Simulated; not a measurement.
# SC4OH8, r2SCAN: a self-consistent calculation at fixed positions

Program: an electronic-structure code (development build), plane waves with its own PAW datasets. The system is an isolated atom, molecule or cluster in a periodic box.

## Input

Lengths are in Å, energies in eV and positions fractional. Keys for the starting density, mixing and convergence are left out.

```yaml
crystal:
  lattice:
    - [16.430426, 0.0, 0.0]
    - [0.0, 14.685801, 0.0]
    - [0.0, 0.0, 15.567839]
  atoms:
    - { symbol: S, position: [0.604628822, 0.617965691, 0.605225383] }
    - { symbol: C, position: [0.546456974, 0.543549268, 0.543232401] }
    - { symbol: C, position: [0.454375328, 0.570000467, 0.551864215] }
    - { symbol: C, position: [0.402545655, 0.546209444, 0.485993488] }
    - { symbol: O, position: [0.430181784, 0.508693055, 0.412508783] }
    - { symbol: C, position: [0.431477639, 0.411076796, 0.417213822] }
    - { symbol: H, position: [0.65853108, 0.564462837, 0.63961088] }
    - { symbol: H, position: [0.56222375, 0.46763587, 0.564985301] }
    - { symbol: H, position: [0.565509166, 0.552062041, 0.476708674] }
    - { symbol: H, position: [0.432254221, 0.584868911, 0.605082382] }
    - { symbol: H, position: [0.34146892, 0.559065587, 0.495766024] }
    - { symbol: H, position: [0.459815964, 0.382034309, 0.36038912] }
    - { symbol: H, position: [0.477882323, 0.39313849, 0.478326057] }
    - { symbol: H, position: [0.376245328, 0.384101793, 0.440210548] }
kpoints:
  mp_grid: { grid: [1, 1, 1], shift: [0.0, 0.0, 0.0] }
magnetization:
  spin_polarized: false
scf:
  occupations: { method: fermi_dirac }
  lower_state_search: "off"
hamiltonian:
  pseudopotentials: { kind: paw }
  xc: r2scan
basis:
  ecutwfc: 500
```

## Result

- Free energy: -2606.0169 eV per cell, -186.1441 eV per atom (its zero depends on the PAW datasets)
- Energy extrapolated to zero smearing: -2606.0169 eV per cell
- Valence electrons: 36
- k-points at the start of the run: 1
- Spin: not polarised

Electrons near each atom are the smooth valence density's integral over a sphere (radii in Å: S 1.32, C 1.06, O 0.95, H 0.66). The spheres may overlap, only waves up to 11 Å⁻¹ are summed, and the values aren't ionic charges.

| Atom | Electrons |
|---|---|
| S 1 | 5.82 |
| C 2 | 4.45 |
| C 3 | 4.67 |
| C 4 | 4.92 |
| O 5 | 6.04 |
| C 6 | 4.61 |
| H 7 | 0.81 |
| H 8 | 0.76 |
| H 9 | 0.89 |
| H 10 | 1.10 |
| H 11 | 0.96 |
| H 12 | 0.88 |
| H 13 | 0.74 |
| H 14 | 0.93 |

Long-wave Fourier components of the smooth valence density, as its integral over the cell times exp(-iG·r), in electrons:

| h k l | d, Å | Re | Im |
|---|---|---|---|
| 1 0 0 | 16.430 | -30.7 | -3.49 |
| 0 0 1 | 15.568 | -31.2 | 0.82 |
| 0 1 0 | 14.686 | -31.3 | 5.63 |
| 1 0 1 | 11.301 | 21.4 | 3.47 |
| 1 0 -1 | 11.301 | 32.0 | 3.90 |
| 1 1 0 | 10.950 | 23.9 | -0.59 |
| 1 -1 0 | 10.950 | 29.7 | 8.08 |
| 0 1 1 | 10.683 | 22.1 | -4.87 |
| 0 1 -1 | 10.683 | 32.4 | -4.67 |
| 1 1 1 | 8.956 | -12.7 | -1.21 |
| 1 1 -1 | 8.956 | -30.0 | 1.10 |
| 1 -1 1 | 8.956 | -25.3 | -6.93 |
| 1 -1 -1 | 8.956 | -25.6 | -8.08 |
| 2 0 0 | 8.215 | 17.9 | 6.47 |

This state isn't known to be the ground state.
